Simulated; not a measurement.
# FeAlF5, r2SCAN +U: a self-consistent calculation at fixed positions

Program: an electronic-structure code (development build), plane waves with its own PAW datasets. The cell is strained, with displaced atoms. It was generated, and needn't be a real material.

## Input

Lengths are in Å, energies in eV and positions fractional. Keys for the starting density, mixing and convergence are left out.

```yaml
crystal:
  lattice:
    - [0.080506, 0.000177, 3.693695]
    - [3.79747, -3.051263, 1.930753]
    - [3.72522, 3.061151, -1.762633]
  atoms:
    - { symbol: Fe, position: [0.992608, 0.022934, 0.0035] }
    - { symbol: Al, position: [0.001947, 0.48106, 0.509001] }
    - { symbol: F, position: [0.992689, 0.719401, 0.721655] }
    - { symbol: F, position: [0.955932, 0.290207, 0.243522] }
    - { symbol: F, position: [0.512299, 0.519788, 0.500473] }
    - { symbol: F, position: [0.644415, 0.803592, 0.197386] }
    - { symbol: F, position: [0.301833, 0.155151, 0.787516] }
kpoints:
  mp_grid: { grid: [6, 4, 4], shift: [0.0, 0.5, 0.0] }
magnetization:
  spin_polarized: false
scf:
  occupations: { method: fermi_dirac }
  lower_state_search: "off"
hamiltonian:
  pseudopotentials: { kind: paw }
  xc: r2scan
  hubbard:
    projectors: all-electron-ortho-atomic
    sites: [{ species: Fe, l: d, u_eff: 5.36 }]
basis:
  ecutwfc: 500
```

## Result

- Free energy: -9078.6038 eV per cell, -1296.9434 eV per atom (its zero depends on the PAW datasets)
- Energy extrapolated to zero smearing: -9078.6038 eV per cell
- Valence electrons: 54
- k-points at the start of the run: 48
- Spin: not polarised

Electrons near each atom are the smooth valence density's integral over a sphere (radii in Å: Fe 1.40, Al 1.40, F 0.96). The spheres may overlap, only waves up to 11 Å⁻¹ are summed, and the values aren't ionic charges.

| Atom | Electrons |
|---|---|
| Fe 1 | 15.15 |
| Al 2 | 4.74 |
| F 3 | 6.82 |
| F 4 | 6.84 |
| F 5 | 6.84 |
| F 6 | 6.77 |
| F 7 | 6.79 |

Eigenvalues of the Hubbard occupation matrices (for one spin):

- Fe 1 3d: 0.06 0.08 1.00 1.00 1.00

Long-wave Fourier components of the smooth valence density, as its integral over the cell times exp(-iG·r), in electrons:

| h k l | d, Å | Re | Im |
|---|---|---|---|
| 0 0 1 | 4.749 | 8.44 | -0.13 |
| 0 1 0 | 4.736 | 8.53 | -0.35 |
| 0 1 1 | 3.759 | 19.0 | -1.65 |
| 1 1 0 | 3.373 | 4.62 | -6.05 |
| 1 0 -1 | 3.257 | 3.67 | -1.21 |
| 1 0 0 | 3.160 | 12.1 | 1.92 |
| 1 1 -1 | 3.160 | 15.0 | -0.14 |
| 0 1 -1 | 3.056 | 20.0 | -4.16 |
| 1 1 1 | 2.467 | -6.87 | -3.49 |
| 1 2 0 | 2.463 | -7.72 | -3.48 |
| 1 0 -2 | 2.376 | -4.71 | 1.77 |
| 0 0 2 | 2.374 | -2.52 | -3.29 |
| 1 -1 -1 | 2.373 | -9.66 | 1.23 |
| 0 2 0 | 2.368 | 0.03 | -4.87 |

This state isn't known to be the ground state.
